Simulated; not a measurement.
# Gd2Cs2Cd2S6, PBE: a self-consistent calculation at fixed positions

Program: an electronic-structure code (development build), plane waves with its own PAW datasets. The cell is a known structure type with other elements put in, then strained and with its atoms displaced. It was generated, and needn't be a real material.

## Input

Lengths are in Å, energies in eV and positions fractional. Keys for the starting density, mixing and convergence are left out.

```yaml
crystal:
  lattice:
    - [4.176911, 0.002105, 0.005679]
    - [2.084562, -7.737829, 0.011609]
    - [-0.014806, 0.012358, -10.906844]
  atoms:
    - { symbol: Gd, position: [0.031183, 0.005255, 0.999725] }
    - { symbol: Gd, position: [0.047811, 0.99262, 0.500527] }
    - { symbol: Cs, position: [0.749625, 0.532363, 0.749733] }
    - { symbol: Cs, position: [0.266794, 0.479111, 0.250872] }
    - { symbol: Cd, position: [0.466348, 0.069381, 0.757509] }
    - { symbol: Cd, position: [0.517807, 0.910674, 0.250249] }
    - { symbol: S, position: [0.338973, 0.250715, 0.957953] }
    - { symbol: S, position: [0.59541, 0.74636, 0.437822] }
    - { symbol: S, position: [0.589546, 0.757592, 0.04156] }
    - { symbol: S, position: [0.366817, 0.255263, 0.557597] }
    - { symbol: S, position: [0.035326, 0.892858, 0.752306] }
    - { symbol: S, position: [0.965306, 0.098877, 0.240846] }
kpoints:
  mp_grid: { grid: [5, 3, 2], shift: [0.0, 0.0, 0.5] }
magnetization:
  spin_polarized: false
scf:
  occupations: { method: fermi_dirac }
  lower_state_search: "off"
hamiltonian:
  pseudopotentials: { kind: paw }
  xc: pbe
basis:
  ecutwfc: 420
```

## Result

- Free energy: -51928.9640 eV per cell, -4327.4137 eV per atom (its zero depends on the PAW datasets)
- Energy extrapolated to zero smearing: -51928.0921 eV per cell
- Valence electrons: 130
- k-points at the start of the run: 15
- Spin: not polarised

Electrons near each atom are the smooth valence density's integral over a sphere (radii in Å: Gd 1.40, Cs 1.40, Cd 1.40, S 1.32). The spheres may overlap, only waves up to 11 Å⁻¹ are summed, and the values aren't ionic charges.

| Atom | Electrons |
|---|---|
| Gd 1 | 15.82 |
| Gd 2 | 15.74 |
| Cs 3 | 6.69 |
| Cs 4 | 6.69 |
| Cd 5 | 18.83 |
| Cd 6 | 18.90 |
| S 7 | 5.27 |
| S 8 | 5.34 |
| S 9 | 5.28 |
| S 10 | 5.23 |
| S 11 | 5.40 |
| S 12 | 5.39 |

Long-wave Fourier components of the smooth valence density, as its integral over the cell times exp(-iG·r), in electrons:

| h k l | d, Å | Re | Im |
|---|---|---|---|
| 0 0 1 | 10.907 | 1.65 | -0.06 |
| 0 1 0 | 7.739 | 58.8 | 2.97 |
| 0 1 -1 | 6.318 | -13.6 | -2.59 |
| 0 1 1 | 6.305 | 16.8 | -0.68 |
| 0 0 2 | 5.453 | -11.6 | 1.49 |
| 0 1 -2 | 4.463 | 3.37 | -3.33 |
| 0 1 2 | 4.453 | 0.73 | -1.41 |
| 1 0 0 | 4.034 | -10.3 | -9.86 |
| 1 1 0 | 4.032 | -9.03 | -11.0 |
| 0 2 0 | 3.869 | 37.1 | 2.39 |
| 1 0 -1 | 3.786 | -0.73 | -0.71 |
| 1 1 -1 | 3.785 | 6.74 | 2.18 |
| 1 0 1 | 3.781 | 1.01 | 2.02 |
| 1 1 1 | 3.778 | -8.85 | -2.50 |

This state isn't known to be the ground state.
